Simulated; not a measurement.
# La2Al2O6, PBE: a self-consistent calculation at fixed positions

Program: an electronic-structure code (development build), plane waves with its own PAW datasets. The cell is strained, with displaced atoms. It was generated, and needn't be a real material.

## Input

Lengths are in Å, energies in eV and positions fractional. Keys for the starting density, mixing and convergence are left out.

```yaml
crystal:
  lattice:
    - [2.694369, 1.557799, 4.422172]
    - [-2.728656, 1.540962, 4.449128]
    - [-0.031725, -3.171019, 4.4612]
  atoms:
    - { symbol: La, position: [0.314686, 0.186633, 0.272432] }
    - { symbol: La, position: [0.784784, 0.76451, 0.729293] }
    - { symbol: Al, position: [0.002943, 0.983995, 0.033382] }
    - { symbol: Al, position: [0.473634, 0.507673, 0.524837] }
    - { symbol: O, position: [0.743397, 0.731026, 0.245566] }
    - { symbol: O, position: [0.220547, 0.782685, 0.724806] }
    - { symbol: O, position: [0.736952, 0.247548, 0.767302] }
    - { symbol: O, position: [0.205581, 0.29763, 0.741107] }
    - { symbol: O, position: [0.804678, 0.198931, 0.229063] }
    - { symbol: O, position: [0.267688, 0.749697, 0.196655] }
kpoints:
  mp_grid: { grid: [4, 4, 4], shift: [0.5, 0.0, 0.0] }
magnetization:
  spin_polarized: false
scf:
  occupations: { method: fermi_dirac }
  lower_state_search: "off"
hamiltonian:
  pseudopotentials: { kind: paw }
  xc: pbe
basis:
  ecutwfc: 420
```

## Result

- Free energy: -16995.2257 eV per cell, -1699.5226 eV per atom (its zero depends on the PAW datasets)
- Energy extrapolated to zero smearing: -16995.2257 eV per cell
- Valence electrons: 64
- k-points at the start of the run: 32
- Spin: not polarised

Electrons near each atom are the smooth valence density's integral over a sphere (radii in Å: La 1.40, Al 1.40, O 0.95). The spheres may overlap, only waves up to 11 Å⁻¹ are summed, and the values aren't ionic charges.

| Atom | Electrons |
|---|---|
| La 1 | 8.25 |
| La 2 | 8.23 |
| Al 3 | 5.04 |
| Al 4 | 3.54 |
| O 5 | 5.78 |
| O 6 | 5.82 |
| O 7 | 5.74 |
| O 8 | 5.78 |
| O 9 | 5.86 |
| O 10 | 5.83 |

Long-wave Fourier components of the smooth valence density, as the integral over the cell of the density times exp(-iG·r), in electrons:

| h k l | d, Å | Re | Im |
|---|---|---|---|
| 0 0 1 | 4.465 | 0.28 | 0.14 |
| 1 1 1 | 4.444 | 0.10 | -0.07 |
| 0 1 0 | 4.428 | 3.82 | 1.00 |
| 1 0 0 | 4.426 | 1.90 | 0.19 |
| 0 1 1 | 3.875 | 1.04 | -3.36 |
| 1 1 0 | 3.833 | 1.20 | 1.00 |
| 1 0 1 | 3.830 | 1.10 | 4.92 |
| 1 1 2 | 2.736 | -0.48 | -4.19 |
| 1 0 -1 | 2.729 | -1.51 | -2.01 |
| 1 2 1 | 2.721 | -0.81 | -0.86 |
| 0 1 -1 | 2.715 | -1.61 | 2.44 |
| 1 -1 0 | 2.711 | -1.79 | 0.43 |
| 2 1 1 | 2.704 | -2.00 | -5.83 |
| 0 1 2 | 2.341 | 2.86 | 0.14 |

This state isn't known to be the ground state.
